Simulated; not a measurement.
# In, r2SCAN: a self-consistent calculation at fixed positions

Program: an electronic-structure code (development build), plane waves with its own PAW datasets. The cell matches entry 9012380 of the Crystallography Open Database, at 1.044 times its volume per atom.

## Input

Lengths are in Å, energies in eV and positions fractional. Keys for the starting density, mixing and convergence are left out.

```yaml
crystal:
  lattice:
    - [-2.3284838, 2.3284838, 2.50542057]
    - [2.3284838, -2.3284838, 2.50542057]
    - [2.3284838, 2.3284838, -2.50542057]
  atoms:
    - { symbol: In, position: [0.0, 0.0, 0.0] }
kpoints:
  mp_grid: { grid: [5, 5, 6], shift: [0.0, 0.0, 0.5] }
magnetization:
  spin_polarized: false
scf:
  occupations: { method: cold, width: 0.1528 }
  lower_state_search: "off"
hamiltonian:
  pseudopotentials: { kind: paw }
  xc: r2scan
basis:
  ecutwfc: 500
```

## Result

- Free energy: -5610.9663 eV per cell, -5610.9663 eV per atom (its zero depends on the PAW datasets)
- Energy extrapolated to zero smearing: -5610.9665 eV per cell
- Valence electrons: 13
- k-points at the start of the run: 45
- Spin: not polarised

Electrons near each atom are the smooth valence density's integral over a sphere (radii in Å: In 1.40). The spheres may overlap, only waves up to 11 Å⁻¹ are summed, and the values aren't ionic charges.

| Atom | Electrons |
|---|---|
| In 1 | 11.19 |

Long-wave Fourier components of the smooth valence density, as its integral over the cell times exp(-iG·r), in electrons:

| h k l | d, Å | Re | Im |
|---|---|---|---|
| 0 1 0 | 3.411 | 8.31 | 0.00 |
| 0 1 -1 | 3.411 | 8.30 | 0.00 |
| 1 0 0 | 3.411 | 8.31 | 0.00 |
| 1 0 -1 | 3.411 | 8.30 | 0.00 |
| 0 0 1 | 3.293 | 8.09 | 0.00 |
| 1 -1 0 | 3.293 | 8.09 | 0.00 |
| 1 1 -1 | 2.505 | 6.35 | 0.00 |
| 1 -1 1 | 2.329 | 5.85 | 0.00 |
| 1 -1 -1 | 2.329 | 5.85 | 0.00 |
| 0 2 -1 | 1.994 | 4.79 | 0.00 |
| 1 1 0 | 1.994 | 4.79 | 0.00 |
| 1 1 -2 | 1.994 | 4.78 | 0.00 |
| 2 0 -1 | 1.994 | 4.79 | 0.00 |
| 0 1 1 | 1.923 | 4.53 | 0.00 |

This state isn't known to be the ground state.
